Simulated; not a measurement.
# Pb2Cu6S4, r2SCAN: a self-consistent calculation at fixed positions

Program: an electronic-structure code (development build), plane waves with its own PAW datasets. The cell is a known structure type with other elements put in, then strained and with its atoms displaced. It was generated, and needn't be a real material.

## Input

Lengths are in Å, energies in eV and positions fractional. Keys for the starting density, mixing and convergence are left out.

```yaml
crystal:
  lattice:
    - [-0.002587, 3.812917, -0.002745]
    - [7.145405, -1.911321, 0.084653]
    - [2.965152, 0.003315, -7.507417]
  atoms:
    - { symbol: Pb, position: [0.129783, 0.264831, 0.959762] }
    - { symbol: Pb, position: [0.86252, 0.729557, 0.043001] }
    - { symbol: Cu, position: [0.595197, 0.189745, 0.357239] }
    - { symbol: Cu, position: [0.413801, 0.812408, 0.634065] }
    - { symbol: Cu, position: [0.673249, 0.382103, 0.572176] }
    - { symbol: Cu, position: [0.308758, 0.622436, 0.436482] }
    - { symbol: Cu, position: [0.069697, 0.121792, 0.601813] }
    - { symbol: Cu, position: [0.919376, 0.869902, 0.399684] }
    - { symbol: S, position: [0.467667, 0.955872, 0.242969] }
    - { symbol: S, position: [0.512829, 0.045784, 0.756765] }
    - { symbol: S, position: [0.186747, 0.381657, 0.324529] }
    - { symbol: S, position: [0.807973, 0.614811, 0.676456] }
kpoints:
  mp_grid: { grid: [5, 3, 3], shift: [0.5, 0.0, 0.0] }
magnetization:
  spin_polarized: false
scf:
  occupations: { method: gaussian, width: 0.0141 }
  lower_state_search: "off"
hamiltonian:
  pseudopotentials: { kind: paw }
  xc: r2scan
basis:
  ecutwfc: 500
```

## Result

- Free energy: -67253.7104 eV per cell, -5604.4759 eV per atom (its zero depends on the PAW datasets)
- Energy extrapolated to zero smearing: -67253.7102 eV per cell
- Valence electrons: 166
- k-points at the start of the run: 23
- Spin: not polarised

Electrons near each atom are the smooth valence density's integral over a sphere (radii in Å: Pb 1.40, Cu 1.40, S 1.32). The spheres may overlap, only waves up to 11 Å⁻¹ are summed, and the values aren't ionic charges.

| Atom | Electrons |
|---|---|
| Pb 1 | 11.84 |
| Pb 2 | 11.84 |
| Cu 3 | 18.92 |
| Cu 4 | 18.88 |
| Cu 5 | 18.95 |
| Cu 6 | 18.91 |
| Cu 7 | 18.93 |
| Cu 8 | 18.97 |
| S 9 | 5.58 |
| S 10 | 5.58 |
| S 11 | 5.51 |
| S 12 | 5.58 |

Long-wave Fourier components of the smooth valence density, as its integral over the cell times exp(-iG·r), in electrons:

| h k l | d, Å | Re | Im |
|---|---|---|---|
| 0 0 1 | 7.542 | -65.7 | 0.20 |
| 0 1 0 | 6.675 | 12.1 | 0.76 |
| 0 1 1 | 6.218 | -1.20 | -2.19 |
| 0 1 -1 | 4.296 | -6.33 | -1.45 |
| 0 1 2 | 3.939 | -11.9 | 3.33 |
| 0 0 2 | 3.771 | 29.4 | -1.78 |
| 1 -1 0 | 3.668 | 1.32 | -0.27 |
| 1 0 0 | 3.665 | -4.00 | 0.87 |
| 0 2 1 | 3.557 | -5.76 | 1.30 |
| 1 0 1 | 3.433 | 22.1 | -0.38 |
| 1 -1 -1 | 3.432 | 15.4 | -1.91 |
| 0 2 0 | 3.338 | -30.4 | -0.38 |
| 1 -1 1 | 3.180 | 6.18 | 0.84 |
| 1 0 -1 | 3.175 | 8.31 | 0.86 |

This state isn't known to be the ground state.
